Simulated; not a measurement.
# K2Se4Ti2, PBE: a self-consistent calculation at fixed positions

Program: an electronic-structure code (development build), plane waves with its own PAW datasets. The cell is a known structure type with other elements put in, then strained and with its atoms displaced. It was generated, and needn't be a real material.

## Input

Lengths are in Å, energies in eV and positions fractional. Keys for the starting density, mixing and convergence are left out.

```yaml
crystal:
  lattice:
    - [3.39634, 0.019232, 0.06474]
    - [-1.681514, 2.971422, 0.015015]
    - [0.317005, 0.267916, 17.20827]
  atoms:
    - { symbol: K, position: [0.99072, 0.006755, 0.003339] }
    - { symbol: K, position: [0.041851, 0.04093, 0.501964] }
    - { symbol: Se, position: [0.30195, 0.667435, 0.153459] }
    - { symbol: Se, position: [0.689432, 0.345339, 0.652624] }
    - { symbol: Se, position: [0.318533, 0.657847, 0.350033] }
    - { symbol: Se, position: [0.691544, 0.355985, 0.851484] }
    - { symbol: Ti, position: [0.038881, 0.028732, 0.243709] }
    - { symbol: Ti, position: [0.97844, 0.977639, 0.747629] }
kpoints:
  mp_grid: { grid: [6, 6, 1], shift: [0.5, 0.0, 0.0] }
magnetization:
  spin_polarized: false
scf:
  occupations: { method: fermi_dirac }
  lower_state_search: "off"
hamiltonian:
  pseudopotentials: { kind: paw }
  xc: pbe
basis:
  ecutwfc: 420
```

## Result

- Free energy: -29958.8781 eV per cell, -3744.8598 eV per atom (its zero depends on the PAW datasets)
- Energy extrapolated to zero smearing: -29958.7869 eV per cell
- Valence electrons: 106
- k-points at the start of the run: 18
- Spin: not polarised

Electrons near each atom are the smooth valence density's integral over a sphere (radii in Å: K 1.40, Se 1.40, Ti 1.40). The spheres may overlap, only waves up to 11 Å⁻¹ are summed, and the values aren't ionic charges.

| Atom | Electrons |
|---|---|
| K 1 | 7.90 |
| K 2 | 7.90 |
| Se 3 | 15.26 |
| Se 4 | 15.17 |
| Se 5 | 15.06 |
| Se 6 | 15.10 |
| Ti 7 | 11.00 |
| Ti 8 | 10.96 |

Long-wave Fourier components of the smooth valence density, as its integral over the cell times exp(-iG·r), in electrons:

| h k l | d, Å | Re | Im |
|---|---|---|---|
| 0 0 1 | 17.193 | 0.33 | -0.20 |
| 0 0 2 | 8.596 | -25.6 | -1.25 |
| 0 0 3 | 5.731 | -0.67 | 0.34 |
| 0 0 4 | 4.298 | -10.9 | 3.11 |
| 0 0 5 | 3.439 | 0.73 | -0.13 |
| 0 1 0 | 2.980 | 0.01 | -0.76 |
| 1 0 0 | 2.963 | 8.11 | -1.73 |
| 0 1 1 | 2.952 | 27.2 | -0.06 |
| 1 0 1 | 2.943 | -34.3 | 1.85 |
| 1 -1 0 | 2.937 | -0.18 | -1.04 |
| 0 1 -1 | 2.921 | -26.4 | 2.26 |
| 1 -1 1 | 2.903 | 27.7 | 0.53 |
| 1 0 -1 | 2.897 | 35.9 | 1.43 |
| 1 -1 -1 | 2.886 | -28.4 | -1.73 |

This state isn't known to be the ground state.
